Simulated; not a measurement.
# S4Pd2, r2SCAN: a self-consistent calculation at fixed positions

Program: an electronic-structure code (development build), plane waves with its own PAW datasets. The cell is a known structure type with other elements put in, at an estimated volume. It was generated, and needn't be a real material.

## Input

Lengths are in Å, energies in eV and positions fractional. Keys for the starting density, mixing and convergence are left out.

```yaml
crystal:
  lattice:
    - [3.68579719, 0.0, 0.0]
    - [0.0, 3.68579719, 0.0]
    - [0.0, 0.0, 7.51992805]
  atoms:
    - { symbol: S, position: [0.0, 0.0, 0.0] }
    - { symbol: S, position: [0.5, 0.5, 0.0] }
    - { symbol: S, position: [0.5, 0.0, 0.63] }
    - { symbol: S, position: [0.0, 0.5, 0.37] }
    - { symbol: Pd, position: [0.5, 0.0, 0.27] }
    - { symbol: Pd, position: [0.0, 0.5, 0.73] }
kpoints:
  mp_grid: { grid: [5, 5, 3], shift: [0.0, 0.0, 0.0] }
magnetization:
  spin_polarized: false
scf:
  occupations: { method: cold, width: 0.0111 }
  lower_state_search: "off"
hamiltonian:
  pseudopotentials: { kind: paw }
  xc: r2scan
basis:
  ecutwfc: 500
```

## Result

- Free energy: -17592.1208 eV per cell, -2932.0201 eV per atom (its zero depends on the PAW datasets)
- Energy extrapolated to zero smearing: -17592.1208 eV per cell
- Valence electrons: 60
- k-points at the start of the run: 12
- Spin: not polarised

Electrons near each atom are the smooth valence density's integral over a sphere (radii in Å: S 1.32, Pd 1.40). The spheres may overlap, only waves up to 11 Å⁻¹ are summed, and the values aren't ionic charges.

| Atom | Electrons |
|---|---|
| S 1 | 5.14 |
| S 2 | 5.14 |
| S 3 | 5.09 |
| S 4 | 5.09 |
| Pd 5 | 17.05 |
| Pd 6 | 17.05 |

Long-wave Fourier components of the smooth valence density, as its integral over the cell times exp(-iG·r), in electrons:

| h k l | d, Å | Re | Im |
|---|---|---|---|
| 0 0 1 | 7.520 | -0.98 | 0.00 |
| 0 0 2 | 3.760 | -19.6 | 0.00 |
| 0 1 1 | 3.310 | 0.00 | -20.4 |
| 0 1 -1 | 3.310 | 0.00 | 20.4 |
| 1 0 1 | 3.310 | 0.00 | 20.4 |
| 1 0 -1 | 3.310 | 0.00 | -20.4 |
| 0 1 2 | 2.632 | 0.00 | 1.25 |
| 0 1 -2 | 2.632 | 0.00 | -1.25 |
| 1 0 2 | 2.632 | 0.00 | -1.25 |
| 1 0 -2 | 2.632 | 0.00 | 1.25 |
| 1 1 0 | 2.606 | -20.5 | 0.00 |
| 1 -1 0 | 2.606 | -20.5 | 0.00 |
| 0 0 3 | 2.507 | 13.4 | 0.00 |
| 1 1 1 | 2.462 | 8.00 | 0.00 |

This state isn't known to be the ground state.
